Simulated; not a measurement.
# Al2Se4Hg, PBE: a self-consistent calculation at fixed positions

Program: an electronic-structure code (development build), plane waves with its own PAW datasets. The cell is a known structure type with other elements put in, then strained and with its atoms displaced. It was generated, and needn't be a real material.

## Input

Lengths are in Å, energies in eV and positions fractional. Keys for the starting density, mixing and convergence are left out.

```yaml
crystal:
  lattice:
    - [0.130958, 5.786511, -0.012612]
    - [5.702709, 0.130958, -0.073421]
    - [2.990878, 2.971454, -5.810816]
  atoms:
    - { symbol: Al, position: [0.713293, 0.301717, 0.532498] }
    - { symbol: Se, position: [0.413719, 0.382254, 0.727721] }
    - { symbol: Se, position: [0.595413, 0.113587, 0.2677] }
    - { symbol: Se, position: [0.87914, 0.895151, 0.71863] }
    - { symbol: Se, position: [0.077283, 0.595915, 0.290931] }
    - { symbol: Hg, position: [0.986859, 0.013751, 0.943537] }
    - { symbol: Al, position: [0.567655, 0.550248, 0.932571] }
kpoints:
  mp_grid: { grid: [4, 4, 3], shift: [0.0, 0.0, 0.0] }
magnetization:
  spin_polarized: false
scf:
  occupations: { method: fermi_dirac }
  lower_state_search: "off"
hamiltonian:
  pseudopotentials: { kind: paw }
  xc: pbe
total_charge: -2
basis:
  ecutwfc: 420
```

## Result

- Free energy: -36749.6260 eV per cell, -5249.9466 eV per atom (its zero depends on the PAW datasets)
- Energy extrapolated to zero smearing: -36749.5766 eV per cell
- Valence electrons: 92
- k-points at the start of the run: 26
- Spin: not polarised

Electrons near each atom are the smooth valence density's integral over a sphere (radii in Å: Al 1.40, Se 1.40, Hg 1.40). The spheres may overlap, only waves up to 11 Å⁻¹ are summed, and the values aren't ionic charges.

| Atom | Electrons |
|---|---|
| Al 1 | 3.17 |
| Se 2 | 15.51 |
| Se 3 | 15.04 |
| Se 4 | 15.52 |
| Se 5 | 15.19 |
| Hg 6 | 18.88 |
| Al 7 | 2.28 |

Long-wave Fourier components of the smooth valence density, as its integral over the cell times exp(-iG·r), in electrons:

| h k l | d, Å | Re | Im |
|---|---|---|---|
| 0 0 1 | 5.766 | 6.09 | 7.23 |
| 1 0 1 | 5.176 | 10.7 | 2.89 |
| 1 0 0 | 5.162 | 13.8 | 7.39 |
| 0 1 1 | 5.160 | 15.9 | 5.55 |
| 0 1 0 | 5.057 | 14.3 | -4.56 |
| 1 1 1 | 4.154 | 14.3 | 11.4 |
| 1 -1 0 | 3.969 | 14.8 | -2.38 |
| 1 1 2 | 3.405 | 14.7 | -38.2 |
| 1 1 0 | 3.337 | 11.4 | 43.7 |
| 1 -1 -1 | 3.293 | 16.1 | -46.7 |
| 1 -1 1 | 3.246 | 11.6 | 52.5 |
| 0 1 2 | 3.225 | 8.20 | 5.87 |
| 1 0 2 | 3.206 | 13.6 | 8.89 |
| 1 0 -1 | 3.196 | 11.4 | -1.55 |

This state isn't known to be the ground state.
